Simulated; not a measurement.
# CS, r2SCAN: a self-consistent calculation at fixed positions

Program: an electronic-structure code (development build), plane waves with its own PAW datasets. The system is an isolated atom, molecule or cluster in a periodic box.

## Input

Lengths are in Å, energies in eV and positions fractional. Keys for the starting density, mixing and convergence are left out.

```yaml
crystal:
  lattice:
    - [10.459656, 0.0, 0.0]
    - [0.0, 9.386944, 0.0]
    - [0.0, 0.0, 9.632373]
  atoms:
    - { symbol: C, position: [0.431746889, 0.539884464, 0.529800753], spin: 4.0 }
    - { symbol: S, position: [0.568253111, 0.460115536, 0.470199247], spin: 0.0 }
kpoints:
  mp_grid: { grid: [1, 1, 1], shift: [0.0, 0.0, 0.0] }
magnetization:
  spin_polarized: true
scf:
  occupations: { method: fermi_dirac, width: 0.059 }
hamiltonian:
  pseudopotentials: { kind: paw }
  xc: r2scan
basis:
  ecutwfc: 500
```

## Result

- Free energy: -1153.6249 eV per cell, -576.8124 eV per atom (its zero depends on the PAW datasets)
- Energy extrapolated to zero smearing: -1153.6249 eV per cell
- Valence electrons: 10
- k-points at the start of the run: 1
- Spin: collinear, with every site's spin moment under 0.01 μB

Electrons near each atom are the smooth valence density's integral over a sphere (radii in Å: C 1.06, S 1.32). The spheres may overlap, only waves up to 11 Å⁻¹ are summed, and the values aren't ionic charges.

| Atom | Electrons |
|---|---|
| C 1 | 3.33 |
| S 2 | 5.35 |

Long-wave Fourier components of the smooth valence density, as its integral over the cell times exp(-iG·r), in electrons:

| h k l | d, Å | Re | Im |
|---|---|---|---|
| 1 0 0 | 10.460 | -8.51 | 0.64 |
| 0 0 1 | 9.632 | -9.09 | -0.27 |
| 0 1 0 | 9.387 | -8.93 | -0.36 |
| 1 0 1 | 7.086 | 8.42 | -0.31 |
| 1 0 -1 | 7.086 | 7.07 | -0.79 |
| 1 1 0 | 6.986 | 8.50 | -0.23 |
| 1 -1 0 | 6.986 | 6.71 | -0.86 |
| 0 1 1 | 6.723 | 7.73 | 0.55 |
| 0 1 -1 | 6.723 | 8.52 | 0.08 |
| 1 1 1 | 5.655 | -8.01 | -0.01 |
| 1 1 -1 | 5.655 | -7.48 | 0.40 |
| 1 -1 1 | 5.655 | -7.05 | 0.54 |
| 1 -1 -1 | 5.655 | -5.17 | 0.94 |
| 2 0 0 | 5.230 | 5.03 | -0.87 |

This state isn't known to be the ground state.
